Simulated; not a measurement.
# PbCdLi2, HSE06: a self-consistent calculation at fixed positions

Program: an electronic-structure code (development build), plane waves with its own PAW datasets. The cell is strained, with displaced atoms. It was generated, and needn't be a real material.

## Input

Lengths are in Å, energies in eV and positions fractional. Keys for the starting density, mixing and convergence are left out.

```yaml
crystal:
  lattice:
    - [-0.016577, 3.330732, 3.395219]
    - [3.206145, 0.057395, 3.321247]
    - [3.17757, 3.228186, 0.085969]
  atoms:
    - { symbol: Pb, position: [0.532045, 0.48311, 0.517071] }
    - { symbol: Cd, position: [0.051365, 0.009612, 0.017288] }
    - { symbol: Li, position: [0.231035, 0.232877, 0.261478] }
    - { symbol: Li, position: [0.724102, 0.773915, 0.79352] }
kpoints:
  mp_grid: { grid: [3, 3, 3], shift: [0, 0, 0] }
magnetization:
  spin_polarized: false
scf:
  occupations: { method: fermi_dirac }
hamiltonian:
  pseudopotentials: { kind: paw }
  xc: hse06
basis:
  ecutwfc: 420
```

## Result

The hybrid ran on the mesh above. Its free energy and density were then corrected to a 5×5×5 mesh, by adding the change that a PBE run showed between the two meshes.

- Free energy: -20578.3440 eV per cell, -5144.5860 eV per atom (its zero depends on the PAW datasets)
- Valence electrons: 40
- k-points at the start of the run: 14
- Spin: not polarised

Electrons near each atom are the smooth valence density's integral over a sphere (radii in Å: Pb 1.40, Cd 1.40, Li 1.40). The spheres may overlap, only waves up to 11 Å⁻¹ are summed, and the values aren't ionic charges.

| Atom | Electrons |
|---|---|
| Pb 1 | 12.20 |
| Cd 2 | 18.80 |
| Li 3 | 2.98 |
| Li 4 | 2.96 |

Long-wave Fourier components of the smooth valence density, as its integral over the cell times exp(-iG·r), in electrons:

| h k l | d, Å | Re | Im |
|---|---|---|---|
| 1 0 0 | 3.830 | 5.39 | -3.06 |
| 1 1 1 | 3.804 | 3.55 | -5.37 |
| 0 1 0 | 3.719 | 6.68 | -1.90 |
| 0 0 1 | 3.675 | 6.50 | -0.75 |
| 1 1 0 | 3.312 | 17.6 | -6.63 |
| 1 0 1 | 3.248 | 16.7 | -8.29 |
| 0 1 1 | 3.200 | 18.2 | -1.64 |
| 2 1 1 | 2.378 | 15.9 | -10.0 |
| 1 2 1 | 2.306 | 17.5 | -6.42 |
| 1 0 -1 | 2.297 | 18.8 | -1.82 |
| 1 -1 0 | 2.296 | 18.5 | -3.89 |
| 0 1 -1 | 2.264 | 18.8 | 2.07 |
| 1 1 2 | 2.263 | 16.6 | -8.27 |
| 2 1 0 | 2.015 | 2.76 | -4.85 |

This state isn't known to be the ground state.
